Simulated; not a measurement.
# Pd6In2, revPBE: a self-consistent calculation at fixed positions

Program: an electronic-structure code (development build), plane waves with its own PAW datasets. The cell is a known structure type with other elements put in, at an estimated volume. It was generated, and needn't be a real material.

## Input

Lengths are in Å, energies in eV and positions fractional. Keys for the starting density, mixing and convergence are left out.

```yaml
crystal:
  lattice:
    - [5.491316, 0.0, 0.0]
    - [0.0, 4.44437, 0.0]
    - [0.0, 0.0, 4.83955]
  atoms:
    - { symbol: Pd, position: [0.0, 0.5, 0.67] }
    - { symbol: Pd, position: [0.5, 0.0, 0.33] }
    - { symbol: In, position: [0.0, 0.0, 0.33] }
    - { symbol: In, position: [0.5, 0.5, 0.67] }
    - { symbol: Pd, position: [0.25, 0.0, 0.833] }
    - { symbol: Pd, position: [0.75, 0.0, 0.833] }
    - { symbol: Pd, position: [0.75, 0.5, 0.167] }
    - { symbol: Pd, position: [0.25, 0.5, 0.167] }
kpoints:
  mp_grid: { grid: [4, 4, 4], shift: [0.0, 0.5, 0.5] }
magnetization:
  spin_polarized: false
scf:
  occupations: { method: gaussian, width: 0.1553 }
  lower_state_search: "off"
hamiltonian:
  pseudopotentials: { kind: paw }
  xc: revpbe
basis:
  ecutwfc: 420
```

## Result

- Free energy: -53080.0624 eV per cell, -6635.0078 eV per atom (its zero depends on the PAW datasets)
- Energy extrapolated to zero smearing: -53080.0431 eV per cell
- Valence electrons: 134
- k-points at the start of the run: 12
- Spin: not polarised

Electrons near each atom are the smooth valence density's integral over a sphere (radii in Å: Pd 1.40, In 1.40). The spheres may overlap, only waves up to 11 Å⁻¹ are summed, and the values aren't ionic charges.

| Atom | Electrons |
|---|---|
| Pd 1 | 17.52 |
| Pd 2 | 17.52 |
| In 3 | 11.76 |
| In 4 | 11.76 |
| Pd 5 | 17.52 |
| Pd 6 | 17.52 |
| Pd 7 | 17.52 |
| Pd 8 | 17.52 |

Long-wave Fourier components of the smooth valence density, as the integral over the cell of the density times exp(-iG·r), in electrons:

| h k l | d, Å | Re | Im |
|---|---|---|---|
| 0 0 1 | 4.840 | 5.67 | 0.00 |
| 1 0 1 | 3.631 | 0.00 | 7.93 |
| 1 0 -1 | 3.631 | 0.00 | -7.93 |
| 1 1 0 | 3.455 | -8.90 | 0.00 |
| 1 -1 0 | 3.455 | -8.90 | 0.00 |
| 0 1 1 | 3.273 | 0.00 | 7.16 |
| 0 1 -1 | 3.273 | 0.00 | -7.16 |
| 1 1 1 | 2.812 | 3.83 | 0.00 |
| 1 1 -1 | 2.812 | 3.83 | 0.00 |
| 1 -1 1 | 2.812 | 3.83 | 0.00 |
| 1 -1 -1 | 2.812 | 3.83 | 0.00 |
| 2 0 0 | 2.746 | -7.73 | 0.00 |
| 0 0 2 | 2.420 | -35.8 | 0.00 |
| 2 0 1 | 2.388 | -33.4 | 0.00 |

This state isn't known to be the ground state.
